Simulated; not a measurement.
# B2Ir3Ce, r2SCAN: a self-consistent calculation at fixed positions

Program: an electronic-structure code (development build), plane waves with its own PAW datasets. The cell is a known structure type with other elements put in, at an estimated volume. It was generated, and needn't be a real material.

## Input

Lengths are in Å, energies in eV and positions fractional. Keys for the starting density, mixing and convergence are left out.

```yaml
crystal:
  lattice:
    - [2.812293, 4.87103, 0.0]
    - [-2.812293, 4.87103, 0.0]
    - [0.0, 0.0, 3.155455]
  atoms:
    - { symbol: B, position: [0.3333, 0.3334, 0.0] }
    - { symbol: B, position: [0.6666, 0.6667, 0.0] }
    - { symbol: Ir, position: [0.5, 0.5, 0.5] }
    - { symbol: Ir, position: [0.5, 0.0, 0.5] }
    - { symbol: Ir, position: [0.0, 0.5, 0.5] }
    - { symbol: Ce, position: [0.0, 0.0, 0.0] }
kpoints:
  mp_grid: { grid: [4, 4, 6], shift: [0.0, 0.0, 0.5] }
magnetization:
  spin_polarized: false
scf:
  occupations: { method: fermi_dirac }
  lower_state_search: standard
hamiltonian:
  pseudopotentials: { kind: paw }
  xc: r2scan
basis:
  ecutwfc: 500
```

## Result

- Free energy: -42753.1534 eV per cell, -7125.5256 eV per atom (its zero depends on the PAW datasets)
- Energy extrapolated to zero smearing: -42753.0686 eV per cell
- Valence electrons: 69
- k-points at the start of the run: 21
- Spin: not polarised

Electrons near each atom are the smooth valence density's integral over a sphere (radii in Å: B 1.15, Ir 1.40, Ce 1.40). The spheres may overlap, only waves up to 11 Å⁻¹ are summed, and the values aren't ionic charges.

| Atom | Electrons |
|---|---|
| B 1 | 2.98 |
| B 2 | 2.98 |
| Ir 3 | 16.19 |
| Ir 4 | 16.19 |
| Ir 5 | 16.19 |
| Ce 6 | 9.34 |

Long-wave Fourier components of the smooth valence density, as its integral over the cell times exp(-iG·r), in electrons:

| h k l | d, Å | Re | Im |
|---|---|---|---|
| 0 1 0 | 4.871 | -7.87 | 0.00 |
| 1 0 0 | 4.871 | -7.87 | 0.00 |
| 1 1 0 | 4.871 | -7.87 | 0.00 |
| 0 0 1 | 3.155 | -23.5 | 0.00 |
| 1 -1 0 | 2.812 | -3.12 | 0.00 |
| 1 2 0 | 2.812 | -3.12 | 0.00 |
| 2 1 0 | 2.812 | -3.12 | 0.00 |
| 0 1 1 | 2.648 | 11.1 | 0.00 |
| 0 1 -1 | 2.648 | 11.1 | 0.00 |
| 1 0 1 | 2.648 | 11.1 | 0.00 |
| 1 0 -1 | 2.648 | 11.1 | 0.00 |
| 1 1 1 | 2.648 | 11.1 | 0.00 |
| 1 1 -1 | 2.648 | 11.1 | 0.00 |
| 0 2 0 | 2.436 | 25.3 | 0.00 |

This state isn't known to be the ground state.
